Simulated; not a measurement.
# MoPb3, a composed functional: a self-consistent calculation at fixed positions

Program: an electronic-structure code (development build), plane waves with its own PAW datasets. The cell is a known structure type with other elements put in, then strained and with its atoms displaced. It was generated, and needn't be a real material.

## Input

Lengths are in Å, energies in eV and positions fractional. Keys for the starting density, mixing and convergence are left out.

```yaml
crystal:
  lattice:
    - [4.588381, 0.00258, 0.024508]
    - [0.00258, 4.665698, 0.032155]
    - [0.024508, 0.032155, 4.625067]
  atoms:
    - { symbol: Mo, position: [0.001338, 0.988108, 0.992185] }
    - { symbol: Pb, position: [0.971395, 0.426493, 0.480474] }
    - { symbol: Pb, position: [0.551731, 0.951388, 0.509516] }
    - { symbol: Pb, position: [0.507478, 0.535659, 0.978605] }
kpoints:
  mp_grid: { grid: [4, 4, 4], shift: [0.5, 0.5, 0.0] }
magnetization:
  spin_polarized: false
scf:
  occupations: { method: fermi_dirac }
  lower_state_search: "off"
hamiltonian:
  pseudopotentials: { kind: paw }
  xc:
    exchange: { pbe: { weight: 1.0, kappa: 0.785, mu: 0.1525 } }
    correlation: pbe
basis:
  ecutwfc: 420
```

## Result

- Free energy: -40276.4425 eV per cell, -10069.1106 eV per atom (its zero depends on the PAW datasets)
- Energy extrapolated to zero smearing: -40276.3279 eV per cell
- Valence electrons: 56
- k-points at the start of the run: 32
- Spin: not polarised

Electrons near each atom are the smooth valence density's integral over a sphere (radii in Å: Mo 1.40, Pb 1.40). The spheres may overlap, only waves up to 11 Å⁻¹ are summed, and the values aren't ionic charges.

| Atom | Electrons |
|---|---|
| Mo 1 | 12.31 |
| Pb 2 | 12.10 |
| Pb 3 | 12.13 |
| Pb 4 | 12.09 |

Long-wave Fourier components of the smooth valence density, as its integral over the cell times exp(-iG·r), in electrons:

| h k l | d, Å | Re | Im |
|---|---|---|---|
| 0 1 0 | 4.665 | 1.10 | 1.61 |
| 0 0 1 | 4.625 | 0.23 | 1.27 |
| 1 0 0 | 4.588 | 0.65 | 5.58 |
| 0 1 1 | 3.307 | -0.95 | 4.30 |
| 1 0 1 | 3.275 | 0.00 | -5.80 |
| 1 1 0 | 3.273 | 1.50 | -6.30 |
| 1 -1 0 | 3.270 | 1.92 | 7.83 |
| 0 1 -1 | 3.262 | 0.78 | 2.85 |
| 1 0 -1 | 3.240 | 0.06 | -1.56 |
| 1 1 1 | 2.694 | 24.6 | 3.97 |
| 1 -1 -1 | 2.672 | 24.7 | -6.69 |
| 1 -1 1 | 2.667 | 24.4 | -3.38 |
| 1 1 -1 | 2.650 | 24.7 | 1.06 |
| 0 2 0 | 2.333 | 18.2 | 5.95 |

This state isn't known to be the ground state.
